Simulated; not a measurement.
# Bi8Ti4, PBE: a self-consistent calculation at fixed positions

Program: an electronic-structure code (development build), plane waves with its own PAW datasets. The cell is strained, with displaced atoms. It was generated, and needn't be a real material.

## Input

Lengths are in Å, energies in eV and positions fractional. Keys for the starting density, mixing and convergence are left out.

```yaml
crystal:
  lattice:
    - [-5.650867, 0.073664, -0.07519]
    - [2.952511, -0.110997, 9.584261]
    - [2.759534, 4.976278, -0.001663]
  atoms:
    - { symbol: Bi, position: [0.025661, 0.094993, 0.224276] }
    - { symbol: Bi, position: [0.182578, 0.386539, 0.285032] }
    - { symbol: Bi, position: [0.9612, 0.920068, 0.767913] }
    - { symbol: Bi, position: [0.801478, 0.576736, 0.724961] }
    - { symbol: Bi, position: [0.420167, 0.266878, 0.897775] }
    - { symbol: Bi, position: [0.791498, 0.2543, 0.535229] }
    - { symbol: Bi, position: [0.548772, 0.741236, 0.078955] }
    - { symbol: Bi, position: [0.247909, 0.74419, 0.44204] }
    - { symbol: Ti, position: [0.496485, 0.975346, 0.261092] }
    - { symbol: Ti, position: [0.757808, 0.497774, 0.260507] }
    - { symbol: Ti, position: [0.496725, 0.028291, 0.753931] }
    - { symbol: Ti, position: [0.284662, 0.479221, 0.786877] }
kpoints:
  mp_grid: { grid: [4, 2, 4], shift: [0.5, 0.0, 0.5] }
magnetization:
  spin_polarized: false
scf:
  occupations: { method: fermi_dirac }
  lower_state_search: "off"
hamiltonian:
  pseudopotentials: { kind: paw }
  xc: pbe
basis:
  ecutwfc: 420
```

## Result

- Free energy: -109169.6574 eV per cell, -9097.4714 eV per atom (its zero depends on the PAW datasets)
- Energy extrapolated to zero smearing: -109169.5471 eV per cell
- Valence electrons: 168
- k-points at the start of the run: 16
- Spin: not polarised

Electrons near each atom are the smooth valence density's integral over a sphere (radii in Å: Bi 1.40, Ti 1.40). The spheres may overlap, only waves up to 11 Å⁻¹ are summed, and the values aren't ionic charges.

| Atom | Electrons |
|---|---|
| Bi 1 | 13.02 |
| Bi 2 | 13.04 |
| Bi 3 | 12.95 |
| Bi 4 | 12.95 |
| Bi 5 | 13.14 |
| Bi 6 | 13.07 |
| Bi 7 | 12.95 |
| Bi 8 | 12.97 |
| Ti 9 | 10.97 |
| Ti 10 | 11.08 |
| Ti 11 | 10.90 |
| Ti 12 | 11.25 |

Long-wave Fourier components of the smooth valence density, as the integral over the cell of the density times exp(-iG·r), in electrons:

| h k l | d, Å | Re | Im |
|---|---|---|---|
| 0 1 0 | 9.543 | -2.51 | -5.60 |
| 0 0 1 | 5.011 | -2.67 | -0.15 |
| 1 -1 0 | 4.851 | -1.90 | 4.56 |
| 1 0 0 | 4.779 | -8.12 | -1.24 |
| 0 2 0 | 4.772 | 10.6 | 4.22 |
| 1 -1 -1 | 4.733 | 9.02 | -5.35 |
| 1 0 -1 | 4.699 | -11.0 | 0.18 |
| 0 1 -1 | 4.465 | 4.19 | 2.24 |
| 0 1 1 | 4.410 | 1.99 | 0.34 |
| 1 -2 0 | 3.979 | -6.80 | 7.33 |
| 1 -2 -1 | 3.894 | -4.75 | 0.25 |
| 1 1 0 | 3.862 | -5.18 | -5.68 |
| 1 1 -1 | 3.837 | 13.8 | 3.44 |
| 0 2 -1 | 3.482 | 1.43 | -5.30 |

This state isn't known to be the ground state.
